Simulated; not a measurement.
# Pb2Ni3S2, r2SCAN: a self-consistent calculation at fixed positions

Program: an electronic-structure code (development build), plane waves with its own PAW datasets. The cell is strained, with displaced atoms. It was generated, and needn't be a real material.

## Input

Lengths are in Å, energies in eV and positions fractional. Keys for the starting density, mixing and convergence are left out.

```yaml
crystal:
  lattice:
    - [2.833804, -1.503591, -4.504327]
    - [-0.095201, 3.356067, -4.685972]
    - [3.066236, 1.527857, 4.638083]
  atoms:
    - { symbol: Pb, position: [0.022059, 0.982343, 0.005599] }
    - { symbol: Pb, position: [0.509393, 0.472802, 0.487184] }
    - { symbol: Ni, position: [0.509458, 0.98304, 0.485374] }
    - { symbol: Ni, position: [0.987742, 0.496555, 0.490934] }
    - { symbol: Ni, position: [0.01154, 0.988313, 0.485151] }
    - { symbol: S, position: [0.275717, 0.298719, 0.863738] }
    - { symbol: S, position: [0.736688, 0.713599, 0.162747] }
kpoints:
  mp_grid: { grid: [4, 4, 4], shift: [0.5, 0.5, 0.5] }
magnetization:
  spin_polarized: false
scf:
  occupations: { method: fermi_dirac, width: 0.0813 }
  lower_state_search: "off"
hamiltonian:
  pseudopotentials: { kind: paw }
  xc: r2scan
basis:
  ecutwfc: 500
```

## Result

- Free energy: -43190.9840 eV per cell, -6170.1406 eV per atom (its zero depends on the PAW datasets)
- Energy extrapolated to zero smearing: -43190.9435 eV per cell
- Valence electrons: 94
- k-points at the start of the run: 32
- Spin: not polarised

Electrons near each atom are the smooth valence density's integral over a sphere (radii in Å: Pb 1.40, Ni 1.38, S 1.32). The spheres may overlap, only waves up to 11 Å⁻¹ are summed, and the values aren't ionic charges.

| Atom | Electrons |
|---|---|
| Pb 1 | 11.92 |
| Pb 2 | 11.97 |
| Ni 3 | 17.65 |
| Ni 4 | 17.56 |
| Ni 5 | 17.61 |
| S 6 | 5.27 |
| S 7 | 5.43 |

Long-wave Fourier components of the smooth valence density, as its integral over the cell times exp(-iG·r), in electrons:

| h k l | d, Å | Re | Im |
|---|---|---|---|
| 0 0 1 | 4.779 | -42.6 | -5.52 |
| 0 1 0 | 4.660 | 13.6 | 1.96 |
| 1 0 0 | 4.624 | 14.7 | 0.23 |
| 1 1 -1 | 4.602 | 13.8 | 1.17 |
| 0 1 -1 | 4.190 | -3.38 | 1.51 |
| 1 1 0 | 4.054 | -3.15 | -0.86 |
| 1 0 -1 | 3.892 | -2.96 | -2.64 |
| 1 0 1 | 2.947 | 4.75 | -3.24 |
| 1 2 -1 | 2.881 | 5.49 | 2.34 |
| 1 1 -2 | 2.873 | 3.84 | -0.18 |
| 0 1 1 | 2.855 | 3.93 | -1.92 |
| 1 -1 0 | 2.831 | 4.99 | -3.79 |
| 2 1 -1 | 2.763 | 5.00 | 3.85 |
| 0 1 -2 | 2.536 | 8.98 | -0.64 |

This state isn't known to be the ground state.
